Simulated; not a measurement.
# Sb3CuHf2, r2SCAN +U: a self-consistent calculation at fixed positions

Program: an electronic-structure code (development build), plane waves with its own PAW datasets. The cell is strained, with displaced atoms. It was generated, and needn't be a real material.

## Input

Lengths are in Å, energies in eV and positions fractional. Keys for the starting density, mixing and convergence are left out.

```yaml
crystal:
  lattice:
    - [3.999104, 0.067344, -0.037788]
    - [0.067344, 3.823514, -0.118026]
    - [-0.082818, -0.258668, 8.468681]
  atoms:
    - { symbol: Sb, position: [0.488243, 0.564031, 0.001063] }
    - { symbol: Cu, position: [0.901815, 0.06471, 0.983661] }
    - { symbol: Hf, position: [0.957899, 0.514046, 0.752598] }
    - { symbol: Hf, position: [0.527557, 0.94768, 0.244926] }
    - { symbol: Sb, position: [0.020831, 0.437852, 0.330165] }
    - { symbol: Sb, position: [0.513081, 0.967722, 0.622025] }
kpoints:
  mp_grid: { grid: [5, 5, 2], shift: [0.0, 0.0, 0.0] }
magnetization:
  spin_polarized: false
scf:
  occupations: { method: fermi_dirac, width: 0.0839 }
  lower_state_search: "off"
hamiltonian:
  pseudopotentials: { kind: paw }
  xc: r2scan
  hubbard:
    projectors: all-electron-ortho-atomic
    sites: [{ species: Cu, l: d, u: 6.56, j: 0.71 }]
basis:
  ecutwfc: 500
```

## Result

- Free energy: -57594.6317 eV per cell, -9599.1053 eV per atom (its zero depends on the PAW datasets)
- Energy extrapolated to zero smearing: -57594.6025 eV per cell
- Valence electrons: 116
- k-points at the start of the run: 26
- Spin: not polarised

Electrons near each atom are the smooth valence density's integral over a sphere (radii in Å: Sb 1.40, Cu 1.40, Hf 1.40). The spheres may overlap, only waves up to 11 Å⁻¹ are summed, and the values aren't ionic charges.

| Atom | Electrons |
|---|---|
| Sb 1 | 13.55 |
| Cu 2 | 18.80 |
| Hf 3 | 23.95 |
| Hf 4 | 24.17 |
| Sb 5 | 13.31 |
| Sb 6 | 13.25 |

Eigenvalues of the Hubbard occupation matrices (for one spin):

- Cu 2 3d: 0.97 0.98 0.98 0.99 0.99

Long-wave Fourier components of the smooth valence density, as its integral over the cell times exp(-iG·r), in electrons:

| h k l | d, Å | Re | Im |
|---|---|---|---|
| 0 0 1 | 8.456 | 16.5 | -0.71 |
| 0 0 2 | 4.228 | -19.7 | 0.88 |
| 1 0 0 | 3.997 | 1.83 | 16.9 |
| 0 1 0 | 3.817 | 4.63 | 4.11 |
| 1 0 -1 | 3.638 | 9.19 | -14.6 |
| 1 0 1 | 3.589 | 0.33 | 31.6 |
| 0 1 -1 | 3.561 | 2.19 | 19.1 |
| 0 1 1 | 3.402 | 3.16 | -21.8 |
| 1 0 -2 | 2.930 | -1.81 | -19.5 |
| 0 1 -2 | 2.923 | 4.24 | 6.79 |
| 1 0 2 | 2.879 | -1.62 | 20.8 |
| 0 0 3 | 2.819 | 33.6 | 10.9 |
| 1 1 0 | 2.808 | -27.2 | -8.44 |
| 0 1 2 | 2.751 | 16.2 | -20.5 |

This state isn't known to be the ground state.
